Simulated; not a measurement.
# BiZn2Be, HSE06 with spin-orbit coupling: a self-consistent calculation at fixed positions

Program: an electronic-structure code (development build), plane waves with its own PAW datasets. The cell is a known structure type with other elements put in, then strained and with its atoms displaced. It was generated, and needn't be a real material.

## Input

Lengths are in Å, energies in eV and positions fractional. Keys for the starting density, mixing and convergence are left out.

```yaml
crystal:
  lattice:
    - [0.150052, 3.137858, 3.39061]
    - [3.672583, -0.073163, 3.613824]
    - [3.604944, 3.293434, -0.005524]
  atoms:
    - { symbol: Bi, position: [0.033809, 0.968558, 0.013046] }
    - { symbol: Zn, position: [0.227917, 0.253716, 0.2765] }
    - { symbol: Zn, position: [0.734421, 0.756116, 0.749371] }
    - { symbol: Be, position: [0.512869, 0.474021, 0.498644] }
kpoints:
  mp_grid: { grid: [3, 3, 3], shift: [0, 0, 0] }
magnetization:
  noncollinear: true
  spin_orbit: true
scf:
  occupations: { method: fermi_dirac }
hamiltonian:
  pseudopotentials: { kind: paw_fr }
  xc: hse06
basis:
  ecutwfc: 420
```

## Result

The hybrid ran on the mesh above. Its free energy and density were then corrected to a 5×5×5 mesh, by adding the change that a PBE run showed between the two meshes.

- Free energy: -19139.9928 eV per cell, -4784.9982 eV per atom (its zero depends on the PAW datasets)
- Valence electrons: 41
- k-points at the start of the run: 14
- Spin: spinor wavefunctions, with every site's spin moment under 0.01 μB

Electrons near each atom are the smooth valence density's integral over a sphere (radii in Å: Bi 1.40, Zn 1.40, Be 1.31). The spheres may overlap, only waves up to 11 Å⁻¹ are summed, and the values aren't ionic charges.

| Atom | Electrons |
|---|---|
| Bi 1 | 12.90 |
| Zn 2 | 11.05 |
| Zn 3 | 11.08 |
| Be 4 | 1.25 |

Long-wave Fourier components of the smooth valence density, as its integral over the cell times exp(-iG·r), in electrons:

| h k l | d, Å | Re | Im |
|---|---|---|---|
| 0 1 0 | 4.097 | 9.37 | 1.86 |
| 0 0 1 | 4.007 | 7.61 | -0.72 |
| 1 1 1 | 3.975 | 10.3 | -1.05 |
| 1 0 0 | 3.761 | 9.11 | -1.92 |
| 0 1 1 | 3.558 | -8.24 | 3.27 |
| 1 1 0 | 3.494 | -8.29 | -1.68 |
| 1 0 1 | 3.246 | -8.76 | -3.20 |
| 1 2 1 | 2.575 | 22.1 | 0.33 |
| 0 1 -1 | 2.464 | 21.0 | 2.48 |
| 1 1 2 | 2.431 | 20.7 | -2.17 |
| 1 0 -1 | 2.418 | 20.4 | 2.12 |
| 1 -1 0 | 2.366 | 19.8 | -0.16 |
| 2 1 1 | 2.300 | 19.5 | 0.09 |
| 1 2 0 | 2.170 | 4.47 | 0.87 |

This state isn't known to be the ground state.
